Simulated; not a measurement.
# B2Sn5Ru6, PBE: a self-consistent calculation at fixed positions

Program: an electronic-structure code (development build), plane waves with its own PAW datasets. The cell is a known structure type with other elements put in, then strained and with its atoms displaced. It was generated, and needn't be a real material.

## Input

Lengths are in Å, energies in eV and positions fractional. Keys for the starting density, mixing and convergence are left out.

```yaml
crystal:
  lattice:
    - [3.370685, 5.895535, -0.251099]
    - [-3.3308, 5.872508, -0.090261]
    - [-0.136894, -0.167745, 5.782258]
  atoms:
    - { symbol: B, position: [0.009433, 0.993638, 0.528829] }
    - { symbol: Sn, position: [0.006099, 0.578364, 0.988569] }
    - { symbol: Sn, position: [0.596456, 0.428026, 0.988383] }
    - { symbol: Sn, position: [0.396252, 0.004861, 0.001832] }
    - { symbol: B, position: [0.989492, 0.003453, 0.971412] }
    - { symbol: Sn, position: [0.342637, 0.336944, 0.51284] }
    - { symbol: Sn, position: [0.661572, 0.652875, 0.506611] }
    - { symbol: Ru, position: [0.244391, 0.770725, 0.263921] }
    - { symbol: Ru, position: [0.726318, 0.024587, 0.758897] }
    - { symbol: Ru, position: [0.039936, 0.233168, 0.273253] }
    - { symbol: Ru, position: [0.264861, 0.721084, 0.741186] }
    - { symbol: Ru, position: [0.763044, 0.994523, 0.247577] }
    - { symbol: Ru, position: [0.999646, 0.261954, 0.752689] }
kpoints:
  mp_grid: { grid: [3, 3, 3], shift: [0.5, 0.5, 0.0] }
magnetization:
  spin_polarized: false
scf:
  occupations: { method: fermi_dirac }
  lower_state_search: "off"
hamiltonian:
  pseudopotentials: { kind: paw }
  xc: pbe
basis:
  ecutwfc: 420
```

## Result

- Free energy: -65704.5859 eV per cell, -5054.1989 eV per atom (its zero depends on the PAW datasets)
- Energy extrapolated to zero smearing: -65704.3828 eV per cell
- Valence electrons: 172
- k-points at the start of the run: 14
- Spin: not polarised

Electrons near each atom are the smooth valence density's integral over a sphere (radii in Å: B 1.15, Sn 1.40, Ru 1.40). The spheres may overlap, only waves up to 11 Å⁻¹ are summed, and the values aren't ionic charges.

| Atom | Electrons |
|---|---|
| B 1 | 3.00 |
| Sn 2 | 12.35 |
| Sn 3 | 12.38 |
| Sn 4 | 12.39 |
| B 5 | 3.01 |
| Sn 6 | 12.27 |
| Sn 7 | 12.18 |
| Ru 8 | 15.22 |
| Ru 9 | 15.30 |
| Ru 10 | 15.16 |
| Ru 11 | 15.37 |
| Ru 12 | 15.09 |
| Ru 13 | 15.39 |

Long-wave Fourier components of the smooth valence density, as its integral over the cell times exp(-iG·r), in electrons:

| h k l | d, Å | Re | Im |
|---|---|---|---|
| 1 1 0 | 5.877 | 12.4 | -2.74 |
| 1 0 0 | 5.830 | 10.4 | -4.26 |
| 0 1 0 | 5.806 | 10.0 | -2.21 |
| 0 0 1 | 5.770 | 8.89 | 4.05 |
| 1 0 -1 | 4.252 | 6.22 | 6.02 |
| 1 1 -1 | 4.241 | 2.59 | -0.41 |
| 0 1 1 | 4.119 | 6.67 | -7.52 |
| 0 1 -1 | 4.067 | 0.99 | 7.45 |
| 1 1 1 | 4.003 | -2.76 | 1.19 |
| 1 0 1 | 3.965 | 0.00 | -1.25 |
| 2 1 0 | 3.389 | -17.4 | -22.3 |
| 1 2 0 | 3.374 | -10.4 | 29.6 |
| 1 -1 0 | 3.348 | -9.43 | 24.2 |
| 2 1 -1 | 3.021 | -29.7 | 16.3 |

This state isn't known to be the ground state.
